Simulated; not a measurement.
# Al4C3, PBE: a self-consistent calculation at fixed positions

Program: an electronic-structure code (development build), plane waves with its own PAW datasets. The cell matches entry 1540874 of the Crystallography Open Database, at 1.022 times its volume per atom.

## Input

Lengths are in Å, energies in eV and positions fractional. Keys for the starting density, mixing and convergence are left out.

```yaml
crystal:
  lattice:
    - [3.352799, 0.0, 0.0]
    - [-1.676399, 2.90361, 0.0]
    - [-1.676399, 0.96787, 8.386197]
  atoms:
    - { symbol: Al, position: [0.128, 0.872, 0.384] }
    - { symbol: Al, position: [0.872, 0.128, 0.616] }
    - { symbol: C, position: [0.217, 0.783, 0.651] }
    - { symbol: C, position: [0.783, 0.217, 0.349] }
    - { symbol: Al, position: [0.293, 0.707, 0.879] }
    - { symbol: Al, position: [0.707, 0.293, 0.121] }
    - { symbol: C, position: [0.0, 0.0, 0.0] }
kpoints:
  mp_grid: { grid: [6, 6, 2], shift: [0.5, 0.5, 0.0] }
magnetization:
  spin_polarized: false
scf:
  occupations: { method: fermi_dirac }
  lower_state_search: "off"
hamiltonian:
  pseudopotentials: { kind: paw }
  xc: pbe
basis:
  ecutwfc: 420
```

## Result

- Free energy: -2903.4405 eV per cell, -414.7772 eV per atom (its zero depends on the PAW datasets)
- Energy extrapolated to zero smearing: -2903.4405 eV per cell
- Valence electrons: 24
- k-points at the start of the run: 24
- Spin: not polarised

Electrons near each atom are the smooth valence density's integral over a sphere (radii in Å: Al 1.40, C 1.06). The spheres may overlap, only waves up to 11 Å⁻¹ are summed, and the values aren't ionic charges.

| Atom | Electrons |
|---|---|
| Al 1 | 3.00 |
| Al 2 | 3.00 |
| C 3 | 4.13 |
| C 4 | 4.13 |
| Al 5 | 2.64 |
| Al 6 | 2.64 |
| C 7 | 3.84 |

Long-wave Fourier components of the smooth valence density, as its integral over the cell times exp(-iG·r), in electrons:

| h k l | d, Å | Re | Im |
|---|---|---|---|
| 0 0 1 | 8.386 | -0.83 | 0.00 |
| 0 0 2 | 4.193 | 1.41 | 0.00 |
| 0 1 0 | 2.885 | 3.79 | 0.00 |
| 1 0 0 | 2.885 | 3.79 | 0.00 |
| 1 -1 -1 | 2.885 | 3.79 | 0.00 |
| 0 1 1 | 2.829 | -2.76 | 0.00 |
| 1 0 -1 | 2.829 | -2.76 | 0.00 |
| 1 -1 0 | 2.829 | -2.76 | 0.00 |
| 0 0 3 | 2.795 | 6.97 | 0.00 |
| 0 1 -1 | 2.636 | 4.85 | 0.00 |
| 1 0 1 | 2.636 | 4.85 | 0.00 |
| 1 -1 -2 | 2.636 | 4.84 | 0.00 |
| 0 1 2 | 2.515 | 4.93 | 0.00 |
| 1 0 -2 | 2.515 | 4.93 | 0.00 |

This state isn't known to be the ground state.
